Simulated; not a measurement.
# Mn16Se16, r2SCAN: a self-consistent calculation at fixed positions

Program: an electronic-structure code (development build), plane waves with its own PAW datasets. The cell is a slab in vacuum. It was generated, and needn't be a real material.

## Input

Lengths are in Å, energies in eV and positions fractional. Keys for the starting density, mixing and convergence are left out.

```yaml
crystal:
  lattice:
    - [6.801666, 0.0, 0.0]
    - [-0.004918, 4.180504, 0.0]
    - [0.0, 0.0, 36.517728]
  atoms:
    - { symbol: Mn, position: [0.017727, 0.526483, 0.038634] }
    - { symbol: Mn, position: [0.012706, 0.969233, 0.139042] }
    - { symbol: Mn, position: [0.001903, 0.472007, 0.234754] }
    - { symbol: Mn, position: [0.981388, 0.994826, 0.330306] }
    - { symbol: Mn, position: [0.008545, 0.48018, 0.429539] }
    - { symbol: Mn, position: [0.005767, 0.969082, 0.531406] }
    - { symbol: Mn, position: [0.022943, 0.542847, 0.634234] }
    - { symbol: Mn, position: [0.988649, 0.055539, 0.718776] }
    - { symbol: Mn, position: [0.505292, 0.934965, 0.055896] }
    - { symbol: Mn, position: [0.531503, 0.497114, 0.168131] }
    - { symbol: Mn, position: [0.51048, 0.948889, 0.265529] }
    - { symbol: Mn, position: [0.482356, 0.496928, 0.367454] }
    - { symbol: Mn, position: [0.504324, 0.931705, 0.461754] }
    - { symbol: Mn, position: [0.484173, 0.566671, 0.5505] }
    - { symbol: Mn, position: [0.55482, 0.007008, 0.661511] }
    - { symbol: Mn, position: [0.540408, 0.49816, 0.753462] }
    - { symbol: Se, position: [0.358896, 0.509904, 0.031727] }
    - { symbol: Se, position: [0.368918, 0.094119, 0.12763] }
    - { symbol: Se, position: [0.417281, 0.60613, 0.229308] }
    - { symbol: Se, position: [0.412018, 0.980051, 0.332526] }
    - { symbol: Se, position: [0.388314, 0.481055, 0.423207] }
    - { symbol: Se, position: [0.367919, 0.004023, 0.519895] }
    - { symbol: Se, position: [0.411377, 0.532813, 0.626281] }
    - { symbol: Se, position: [0.361408, 0.998992, 0.730491] }
    - { symbol: Se, position: [0.926197, 0.971884, 0.056443] }
    - { symbol: Se, position: [0.926877, 0.534787, 0.168416] }
    - { symbol: Se, position: [0.883403, 0.985736, 0.255631] }
    - { symbol: Se, position: [0.901209, 0.451892, 0.353743] }
    - { symbol: Se, position: [0.90445, 0.988455, 0.44869] }
    - { symbol: Se, position: [0.908563, 0.554881, 0.565949] }
    - { symbol: Se, position: [0.933493, 0.043914, 0.662786] }
    - { symbol: Se, position: [0.905774, 0.478907, 0.762167] }
kpoints:
  mp_grid: { grid: [3, 4, 1], shift: [0.0, 0.0, 0.0] }
magnetization:
  spin_polarized: false
scf:
  occupations: { method: fermi_dirac }
  lower_state_search: "off"
hamiltonian:
  pseudopotentials: { kind: paw }
  xc: r2scan
basis:
  ecutwfc: 500
```

## Result

- Free energy: -150078.2322 eV per cell, -4689.9448 eV per atom (its zero depends on the PAW datasets)
- Energy extrapolated to zero smearing: -150077.3250 eV per cell
- Valence electrons: 496
- k-points at the start of the run: 7
- Spin: not polarised

Electrons near each atom are the smooth valence density's integral over a sphere (radii in Å: Mn 1.40, Se 1.40). The spheres may overlap, only waves up to 11 Å⁻¹ are summed, and the values aren't ionic charges.

| Atom | Electrons |
|---|---|
| Mn 1 | 14.66 |
| Mn 2 | 14.28 |
| Mn 3 | 14.28 |
| Mn 4 | 14.29 |
| Mn 5 | 14.32 |
| Mn 6 | 14.17 |
| Mn 7 | 14.22 |
| Mn 8 | 14.52 |
| Mn 9 | 14.10 |
| Mn 10 | 14.04 |
| Mn 11 | 14.55 |
| Mn 12 | 14.46 |
| Mn 13 | 14.13 |
| Mn 14 | 14.04 |
| Mn 15 | 13.95 |
| Mn 16 | 14.02 |
| Se 17 | 15.17 |
| Se 18 | 14.94 |
| Se 19 | 15.32 |
| Se 20 | 15.04 |
| Se 21 | 15.26 |
| Se 22 | 15.23 |
| Se 23 | 14.94 |
| Se 24 | 14.98 |
| Se 25 | 15.29 |
| Se 26 | 15.20 |
| Se 27 | 15.14 |
| Se 28 | 15.17 |
| Se 29 | 15.13 |
| Se 30 | 15.07 |
| Se 31 | 15.47 |
| Se 32 | 14.96 |

Long-wave Fourier components of the smooth valence density, as its integral over the cell times exp(-iG·r), in electrons:

| h k l | d, Å | Re | Im |
|---|---|---|---|
| 0 0 1 | 36.518 | -95.6 | -75.7 |
| 0 0 2 | 18.259 | -29.1 | -89.8 |
| 0 0 3 | 12.173 | 33.4 | -63.5 |
| 0 0 4 | 9.129 | 31.3 | -3.77 |
| 0 0 5 | 7.303 | 3.68 | -9.53 |
| 1 0 0 | 6.802 | 13.0 | -8.50 |
| 1 0 1 | 6.687 | -0.35 | -0.61 |
| 1 0 -1 | 6.687 | 7.38 | -5.64 |
| 1 0 2 | 6.374 | -11.6 | -37.1 |
| 1 0 -2 | 6.374 | 3.16 | -12.1 |
| 0 0 6 | 6.086 | -15.5 | -43.8 |
| 1 0 3 | 5.938 | -3.15 | -0.86 |
| 1 0 -3 | 5.938 | 13.8 | 0.96 |
| 1 0 4 | 5.454 | -10.0 | 3.86 |

This state isn't known to be the ground state.
